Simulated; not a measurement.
# I6Tl2Pb2, r2SCAN: a self-consistent calculation at fixed positions

Program: an electronic-structure code (development build), plane waves with its own PAW datasets. The cell is strained, with displaced atoms. It was generated, and needn't be a real material.

## Input

Lengths are in Å, energies in eV and positions fractional. Keys for the starting density, mixing and convergence are left out.

```yaml
crystal:
  lattice:
    - [4.59058, -0.009218, -0.012616]
    - [2.310124, -7.430497, -0.020224]
    - [0.032343, -0.022171, -11.780371]
  atoms:
    - { symbol: I, position: [0.865704, 0.140604, 0.739452] }
    - { symbol: I, position: [0.071056, 0.860803, 0.250268] }
    - { symbol: Tl, position: [0.315569, 0.441978, 0.740358] }
    - { symbol: Tl, position: [0.783407, 0.460043, 0.264263] }
    - { symbol: I, position: [0.590265, 0.729811, 0.932631] }
    - { symbol: I, position: [0.404901, 0.267395, 0.439116] }
    - { symbol: I, position: [0.403725, 0.281824, 0.084179] }
    - { symbol: I, position: [0.665283, 0.726132, 0.570085] }
    - { symbol: Pb, position: [0.988914, 0.010276, 0.98729] }
    - { symbol: Pb, position: [0.961871, 0.94155, 0.499516] }
kpoints:
  mp_grid: { grid: [4, 3, 2], shift: [0.5, 0.0, 0.5] }
magnetization:
  spin_polarized: false
scf:
  occupations: { method: fermi_dirac }
  lower_state_search: "off"
hamiltonian:
  pseudopotentials: { kind: paw }
  xc: r2scan
basis:
  ecutwfc: 500
```

## Result

- Free energy: -91933.0995 eV per cell, -9193.3100 eV per atom (its zero depends on the PAW datasets)
- Energy extrapolated to zero smearing: -91933.0995 eV per cell
- Valence electrons: 156
- k-points at the start of the run: 12
- Spin: not polarised

Electrons near each atom are the smooth valence density's integral over a sphere (radii in Å: I 1.40, Tl 1.40, Pb 1.40). The spheres may overlap, only waves up to 11 Å⁻¹ are summed, and the values aren't ionic charges.

| Atom | Electrons |
|---|---|
| I 1 | 15.16 |
| I 2 | 15.11 |
| Tl 3 | 11.18 |
| Tl 4 | 11.14 |
| I 5 | 15.10 |
| I 6 | 15.11 |
| I 7 | 15.11 |
| I 8 | 15.21 |
| Pb 9 | 11.84 |
| Pb 10 | 12.01 |

Long-wave Fourier components of the smooth valence density, as the integral over the cell of the density times exp(-iG·r), in electrons:

| h k l | d, Å | Re | Im |
|---|---|---|---|
| 0 0 1 | 11.780 | -3.92 | 0.26 |
| 0 1 0 | 7.426 | 12.6 | -3.27 |
| 0 1 1 | 6.293 | -0.26 | -0.89 |
| 0 1 -1 | 6.271 | 1.91 | -3.80 |
| 0 0 2 | 5.890 | 9.17 | -2.29 |
| 0 1 2 | 4.623 | 12.6 | 11.4 |
| 0 1 -2 | 4.606 | 19.2 | 8.19 |
| 1 1 0 | 4.391 | 16.8 | 14.1 |
| 1 0 0 | 4.381 | -0.96 | 11.2 |
| 1 1 1 | 4.123 | 11.9 | -8.45 |
| 1 0 1 | 4.112 | -15.2 | -11.4 |
| 1 1 -1 | 4.106 | -0.11 | -8.84 |
| 1 0 -1 | 4.101 | 8.07 | -0.10 |
| 0 0 3 | 3.927 | 1.42 | 2.33 |

This state isn't known to be the ground state.
